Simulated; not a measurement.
# Be, a composed functional: a self-consistent calculation at fixed positions

Program: an electronic-structure code (development build), plane waves with its own PAW datasets. The cell is a known structure type with other elements put in, at an estimated volume. It was generated, and needn't be a real material.

## Input

Lengths are in Å, energies in eV and positions fractional. Keys for the starting density, mixing and convergence are left out.

```yaml
crystal:
  lattice:
    - [-1.35431, 1.35431, 1.117263]
    - [1.35431, -1.35431, 1.117263]
    - [1.35431, 1.35431, -1.117263]
  atoms:
    - { symbol: Be, position: [0.0, 0.0, 0.0] }
kpoints:
  mp_grid: { grid: [10, 10, 9], shift: [0.0, 0.0, 0.5] }
magnetization:
  spin_polarized: false
scf:
  occupations: { method: fermi_dirac }
  lower_state_search: "off"
hamiltonian:
  pseudopotentials: { kind: paw }
  xc: { exchange: rpbe, correlation: lyp }
basis:
  ecutwfc: 420
```

## Result

- Free energy: -93.2444 eV per cell, -93.2444 eV per atom (its zero depends on the PAW datasets)
- Energy extrapolated to zero smearing: -93.2421 eV per cell
- Valence electrons: 2
- k-points at the start of the run: 251
- Spin: not polarised

Electrons near each atom are the smooth valence density's integral over a sphere (radii in Å: Be 1.31). The spheres may overlap, only waves up to 11 Å⁻¹ are summed, and the values aren't ionic charges.

| Atom | Electrons |
|---|---|
| Be 1 | 2.32 |

Long-wave Fourier components of the smooth valence density, as its integral over the cell times exp(-iG·r), in electrons:

| h k l | d, Å | Re | Im |
|---|---|---|---|
| 0 0 1 | 1.915 | 0.04 | 0.00 |
| 1 -1 0 | 1.915 | 0.04 | 0.00 |
| 0 1 0 | 1.724 | -0.06 | 0.00 |
| 0 1 -1 | 1.724 | -0.06 | 0.00 |
| 1 0 0 | 1.724 | -0.06 | 0.00 |
| 1 0 -1 | 1.724 | -0.06 | 0.00 |
| 1 -1 1 | 1.354 | -0.04 | 0.00 |
| 1 -1 -1 | 1.354 | -0.04 | 0.00 |
| 1 1 -1 | 1.117 | -0.04 | 0.00 |
| 2 -1 -1 | 1.065 | -0.02 | 0.00 |
| 2 -1 0 | 1.065 | -0.02 | 0.00 |
| 0 1 1 | 1.065 | -0.02 | 0.00 |
| 0 1 -2 | 1.065 | -0.02 | 0.00 |
| 1 0 1 | 1.065 | -0.02 | 0.00 |

This state isn't known to be the ground state.
